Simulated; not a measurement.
# I2Sb2Se4Mn2, r2SCAN: a self-consistent calculation at fixed positions

Program: an electronic-structure code (development build), plane waves with its own PAW datasets. The cell is strained, with displaced atoms. It was generated, and needn't be a real material.

## Input

Lengths are in Å, energies in eV and positions fractional. Keys for the starting density, mixing and convergence are left out.

```yaml
crystal:
  lattice:
    - [0.026821, 4.031578, 0.02197]
    - [6.649631, -1.971533, 0.074689]
    - [0.094121, -0.053505, -10.254273]
  atoms:
    - { symbol: I, position: [0.424416, 0.728797, 0.925596] }
    - { symbol: I, position: [0.586143, 0.257809, 0.049209] }
    - { symbol: Sb, position: [0.348443, 0.580681, 0.292901] }
    - { symbol: Sb, position: [0.731635, 0.378657, 0.687269] }
    - { symbol: Se, position: [0.93559, 0.076768, 0.7437] }
    - { symbol: Se, position: [0.927529, 0.877012, 0.278834] }
    - { symbol: Se, position: [0.396232, 0.718857, 0.575559] }
    - { symbol: Se, position: [0.737606, 0.285213, 0.446075] }
    - { symbol: Mn, position: [0.937976, 0.991644, 0.473335] }
    - { symbol: Mn, position: [0.057768, 0.021082, 0.985812] }
kpoints:
  mp_grid: { grid: [5, 3, 2], shift: [0.0, 0.5, 0.0] }
magnetization:
  spin_polarized: false
scf:
  occupations: { method: fermi_dirac }
  lower_state_search: "off"
hamiltonian:
  pseudopotentials: { kind: paw }
  xc: r2scan
basis:
  ecutwfc: 500
```

## Result

- Free energy: -57771.9013 eV per cell, -5777.1901 eV per atom (its zero depends on the PAW datasets)
- Energy extrapolated to zero smearing: -57771.7066 eV per cell
- Valence electrons: 158
- k-points at the start of the run: 16
- Spin: not polarised

Electrons near each atom are the smooth valence density's integral over a sphere (radii in Å: I 1.40, Sb 1.40, Se 1.40, Mn 1.40). The spheres may overlap, only waves up to 11 Å⁻¹ are summed, and the values aren't ionic charges.

| Atom | Electrons |
|---|---|
| I 1 | 15.08 |
| I 2 | 15.17 |
| Sb 3 | 12.83 |
| Sb 4 | 12.95 |
| Se 5 | 15.00 |
| Se 6 | 15.16 |
| Se 7 | 14.82 |
| Se 8 | 15.04 |
| Mn 9 | 14.45 |
| Mn 10 | 14.28 |

Long-wave Fourier components of the smooth valence density, as its integral over the cell times exp(-iG·r), in electrons:

| h k l | d, Å | Re | Im |
|---|---|---|---|
| 0 0 1 | 10.254 | -10.9 | 2.86 |
| 0 1 0 | 6.663 | 21.0 | -0.34 |
| 0 1 -1 | 5.596 | -1.48 | -5.38 |
| 0 1 1 | 5.578 | 15.6 | 0.24 |
| 0 0 2 | 5.127 | 18.0 | 8.64 |
| 0 1 -2 | 4.070 | 22.5 | -16.2 |
| 0 1 2 | 4.056 | 1.02 | 0.64 |
| 1 0 0 | 3.873 | 5.13 | 18.1 |
| 1 -1 0 | 3.844 | 9.93 | 17.3 |
| 1 0 -1 | 3.636 | -5.60 | -13.6 |
| 1 -1 -1 | 3.610 | 16.3 | -2.13 |
| 1 0 1 | 3.610 | -13.4 | -16.7 |
| 1 -1 1 | 3.589 | -2.30 | -21.7 |
| 0 0 3 | 3.418 | 25.2 | 2.63 |

This state isn't known to be the ground state.
